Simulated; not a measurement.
# Sc10Ge20, a composed functional: a self-consistent calculation at fixed positions

Program: an electronic-structure code (development build), plane waves with its own PAW datasets. The cell is a slab in vacuum. It was generated, and needn't be a real material.

## Input

Lengths are in Å, energies in eV and positions fractional. Keys for the starting density, mixing and convergence are left out.

```yaml
crystal:
  lattice:
    - [3.650459, 0.0, 0.0]
    - [0.13332, 3.812163, 0.0]
    - [0.0, 0.0, 45.064564]
  atoms:
    - { symbol: Sc, position: [0.920631, 0.004973, 0.011438] }
    - { symbol: Sc, position: [0.392818, 0.980242, 0.083983] }
    - { symbol: Sc, position: [0.846112, 0.953743, 0.153954] }
    - { symbol: Sc, position: [0.319839, 0.941154, 0.225109] }
    - { symbol: Sc, position: [0.83699, 0.925962, 0.298555] }
    - { symbol: Sc, position: [0.311654, 0.882865, 0.368485] }
    - { symbol: Sc, position: [0.800485, 0.874255, 0.439045] }
    - { symbol: Sc, position: [0.255972, 0.810924, 0.512796] }
    - { symbol: Sc, position: [0.773244, 0.820646, 0.581203] }
    - { symbol: Sc, position: [0.225355, 0.808396, 0.652004] }
    - { symbol: Ge, position: [0.919624, 0.523835, 0.058464] }
    - { symbol: Ge, position: [0.370043, 0.455428, 0.129739] }
    - { symbol: Ge, position: [0.890424, 0.443917, 0.20479] }
    - { symbol: Ge, position: [0.328959, 0.405811, 0.272295] }
    - { symbol: Ge, position: [0.856862, 0.404731, 0.343076] }
    - { symbol: Ge, position: [0.324649, 0.342202, 0.416044] }
    - { symbol: Ge, position: [0.785143, 0.360338, 0.486737] }
    - { symbol: Ge, position: [0.266668, 0.315832, 0.557226] }
    - { symbol: Ge, position: [0.726993, 0.324239, 0.626511] }
    - { symbol: Ge, position: [0.206065, 0.293821, 0.700152] }
    - { symbol: Ge, position: [0.410876, 0.492309, 0.035757] }
    - { symbol: Ge, position: [0.899202, 0.48037, 0.105423] }
    - { symbol: Ge, position: [0.354009, 0.448888, 0.178077] }
    - { symbol: Ge, position: [0.838509, 0.413369, 0.249046] }
    - { symbol: Ge, position: [0.315462, 0.379459, 0.320859] }
    - { symbol: Ge, position: [0.816399, 0.340709, 0.391898] }
    - { symbol: Ge, position: [0.271922, 0.334804, 0.463745] }
    - { symbol: Ge, position: [0.769624, 0.352019, 0.53488] }
    - { symbol: Ge, position: [0.268626, 0.313133, 0.604384] }
    - { symbol: Ge, position: [0.723446, 0.277248, 0.675889] }
kpoints:
  mp_grid: { grid: [5, 5, 1], shift: [0.0, 0.5, 0.0] }
magnetization:
  spin_polarized: false
scf:
  occupations: { method: gaussian, width: 0.0293 }
  lower_state_search: "off"
hamiltonian:
  pseudopotentials: { kind: paw }
  xc: { exchange: { rpbe: 0.39, pbe: 0.61 }, correlation: pbe }
basis:
  ecutwfc: 420
```

## Result

- Free energy: -107298.1677 eV per cell, -3576.6056 eV per atom (its zero depends on the PAW datasets)
- Energy extrapolated to zero smearing: -107298.1627 eV per cell
- Valence electrons: 390
- k-points at the start of the run: 13
- Spin: not polarised

Electrons near each atom are the smooth valence density's integral over a sphere (radii in Å: Sc 1.40, Ge 1.40). The spheres may overlap, only waves up to 11 Å⁻¹ are summed, and the values aren't ionic charges.

| Atom | Electrons |
|---|---|
| Sc 1 | 9.46 |
| Sc 2 | 9.79 |
| Sc 3 | 9.72 |
| Sc 4 | 9.87 |
| Sc 5 | 9.80 |
| Sc 6 | 9.78 |
| Sc 7 | 9.80 |
| Sc 8 | 9.83 |
| Sc 9 | 9.81 |
| Sc 10 | 9.72 |
| Ge 11 | 14.18 |
| Ge 12 | 14.08 |
| Ge 13 | 14.20 |
| Ge 14 | 14.08 |
| Ge 15 | 14.19 |
| Ge 16 | 14.09 |
| Ge 17 | 14.13 |
| Ge 18 | 14.25 |
| Ge 19 | 14.17 |
| Ge 20 | 13.45 |
| Ge 21 | 13.81 |
| Ge 22 | 14.14 |
| Ge 23 | 13.95 |
| Ge 24 | 14.34 |
| Ge 25 | 14.24 |
| Ge 26 | 14.04 |
| Ge 27 | 14.12 |
| Ge 28 | 14.19 |
| Ge 29 | 14.29 |
| Ge 30 | 13.87 |

Long-wave Fourier components of the smooth valence density, as its integral over the cell times exp(-iG·r), in electrons:

| h k l | d, Å | Re | Im |
|---|---|---|---|
| 0 0 1 | 45.065 | -86.3 | -106 |
| 0 0 2 | 22.532 | 19.1 | -82.5 |
| 0 0 3 | 15.021 | 21.3 | -8.92 |
| 0 0 4 | 11.266 | -16.9 | -11.2 |
| 0 0 5 | 9.013 | -7.77 | -31.9 |
| 0 0 6 | 7.511 | 9.16 | -18.7 |
| 0 0 7 | 6.438 | -1.56 | 0.92 |
| 0 0 8 | 5.633 | -12.2 | -8.90 |
| 0 0 9 | 5.007 | 5.87 | -17.5 |
| 0 0 10 | 4.506 | 5.97 | -9.03 |
| 0 0 11 | 4.097 | -11.6 | -0.55 |
| 0 1 0 | 3.812 | -92.3 | -91.2 |
| 0 1 1 | 3.799 | 4.16 | 93.4 |
| 0 1 -1 | 3.799 | 11.6 | 9.87 |

This state isn't known to be the ground state.
